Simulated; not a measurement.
# CdTlSe2, PBE: a self-consistent calculation at fixed positions

Program: an electronic-structure code (development build), plane waves with its own PAW datasets. The cell is a known structure type with other elements put in, then strained and with its atoms displaced. It was generated, and needn't be a real material.

## Input

Lengths are in Å, energies in eV and positions fractional. Keys for the starting density, mixing and convergence are left out.

```yaml
crystal:
  lattice:
    - [1.912126, 3.28273, 0.055682]
    - [-1.854915, 3.249699, 0.112659]
    - [-0.106452, 0.181585, 7.114205]
  atoms:
    - { symbol: Cd, position: [0.923154, 0.990272, 0.007219] }
    - { symbol: Tl, position: [0.033092, 0.974959, 0.489752] }
    - { symbol: Se, position: [0.337358, 0.352764, 0.220533] }
    - { symbol: Se, position: [0.629294, 0.666293, 0.731459] }
kpoints:
  mp_grid: { grid: [6, 6, 3], shift: [0.0, 0.5, 0.0] }
magnetization:
  spin_polarized: false
scf:
  occupations: { method: gaussian, width: 0.2722 }
  lower_state_search: "off"
hamiltonian:
  pseudopotentials: { kind: paw }
  xc: pbe
basis:
  ecutwfc: 420
```

## Result

- Free energy: -30637.0234 eV per cell, -7659.2558 eV per atom (its zero depends on the PAW datasets)
- Energy extrapolated to zero smearing: -30637.0055 eV per cell
- Valence electrons: 65
- k-points at the start of the run: 54
- Spin: not polarised

Electrons near each atom are the smooth valence density's integral over a sphere (radii in Å: Cd 1.40, Tl 1.40, Se 1.40). The spheres may overlap, only waves up to 11 Å⁻¹ are summed, and the values aren't ionic charges.

| Atom | Electrons |
|---|---|
| Cd 1 | 18.81 |
| Tl 2 | 11.34 |
| Se 3 | 15.19 |
| Se 4 | 15.08 |

Long-wave Fourier components of the smooth valence density, as its integral over the cell times exp(-iG·r), in electrons:

| h k l | d, Å | Re | Im |
|---|---|---|---|
| 0 0 1 | 7.105 | 8.02 | -1.40 |
| 0 0 2 | 3.552 | -0.20 | -7.46 |
| 1 0 0 | 3.288 | 6.06 | 3.58 |
| 1 1 0 | 3.263 | 12.2 | 6.63 |
| 0 1 0 | 3.235 | 8.83 | 2.76 |
| 1 1 1 | 3.025 | 24.9 | 10.3 |
| 0 1 1 | 3.004 | -11.8 | -2.99 |
| 1 0 -1 | 2.985 | 21.7 | 7.82 |
| 1 0 1 | 2.983 | -11.8 | 2.16 |
| 1 1 -1 | 2.909 | -16.0 | 10.3 |
| 0 1 -1 | 2.888 | 23.3 | -2.84 |
| 1 1 2 | 2.467 | 22.7 | 7.99 |
| 0 1 2 | 2.456 | 25.7 | 3.43 |
| 1 0 -2 | 2.414 | 26.5 | 2.05 |

This state isn't known to be the ground state.
